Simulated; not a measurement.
# RbVF3, a composed functional: a self-consistent calculation at fixed positions

Program: an electronic-structure code (development build), plane waves with its own PAW datasets. The cell is a known structure type with other elements put in, then strained and with its atoms displaced. It was generated, and needn't be a real material.

## Input

Lengths are in Å, energies in eV and positions fractional. Keys for the starting density, mixing and convergence are left out.

```yaml
crystal:
  lattice:
    - [4.306918, -0.005381, 0.002335]
    - [-0.005381, 4.33299, -0.005306]
    - [0.002335, -0.005306, 4.444199]
  atoms:
    - { symbol: Rb, position: [0.993253, 0.984242, 0.016175] }
    - { symbol: V, position: [0.51255, 0.516772, 0.494739], spin: 2.0 }
    - { symbol: F, position: [0.035102, 0.504387, 0.491741] }
    - { symbol: F, position: [0.524619, 0.965956, 0.477825] }
    - { symbol: F, position: [0.479121, 0.453644, 0.010052] }
kpoints:
  mp_grid: { grid: [4, 4, 4], shift: [0, 0, 0] }
magnetization:
  spin_polarized: true
scf:
  occupations: { method: fermi_dirac }
hamiltonian:
  pseudopotentials: { kind: paw }
  xc:
    exchange: pbe
    correlation: pbe
    exx: [{ coeff: 0.224, omega: 0.636 }, { coeff: 0.056 }]
basis:
  ecutwfc: 420
```

## Result

- Free energy: -8610.8883 eV per cell, -1722.1777 eV per atom (its zero depends on the PAW datasets)
- Energy extrapolated to zero smearing: -8610.8883 eV per cell
- Valence electrons: 43
- k-points at the start of the run: 36
- Spin: collinear
- Total spin moment of the cell: about 3.0 μB

Electrons near each atom are the smooth valence density's integral over a sphere (radii in Å: Rb 1.40, V 1.40, F 0.96). The spheres may overlap, only waves up to 11 Å⁻¹ are summed, and the values aren't ionic charges. The spin moments are the program's own, from other spheres that don't overlap.

| Atom | Electrons | Spin moment, μB |
|---|---|---|
| Rb 1 | 7.46 | 0.00 |
| V 2 | 12.01 | 2.16 |
| F 3 | 6.74 | 0.02 |
| F 4 | 6.76 | 0.03 |
| F 5 | 6.72 | 0.01 |

Long-wave Fourier components of the smooth valence density, as its integral over the cell times exp(-iG·r), in electrons:

| h k l | d, Å | Re | Im |
|---|---|---|---|
| 0 0 1 | 4.444 | -10.5 | -2.59 |
| 0 1 0 | 4.333 | -10.4 | 1.36 |
| 1 0 0 | 4.307 | -10.5 | -0.21 |
| 0 1 -1 | 3.106 | 7.43 | -3.18 |
| 0 1 1 | 3.099 | 7.71 | -3.75 |
| 1 0 1 | 3.095 | 7.30 | -0.16 |
| 1 0 -1 | 3.091 | 7.19 | -1.54 |
| 1 -1 0 | 3.058 | 7.53 | 2.21 |
| 1 1 0 | 3.051 | 6.62 | 2.39 |
| 1 -1 1 | 2.522 | 10.4 | -3.91 |
| 1 -1 -1 | 2.517 | 9.88 | -3.93 |
| 1 1 -1 | 2.516 | 9.96 | 2.83 |
| 1 1 1 | 2.514 | 10.2 | 3.01 |
| 0 0 2 | 2.222 | 22.1 | 1.06 |

This state isn't known to be the ground state.
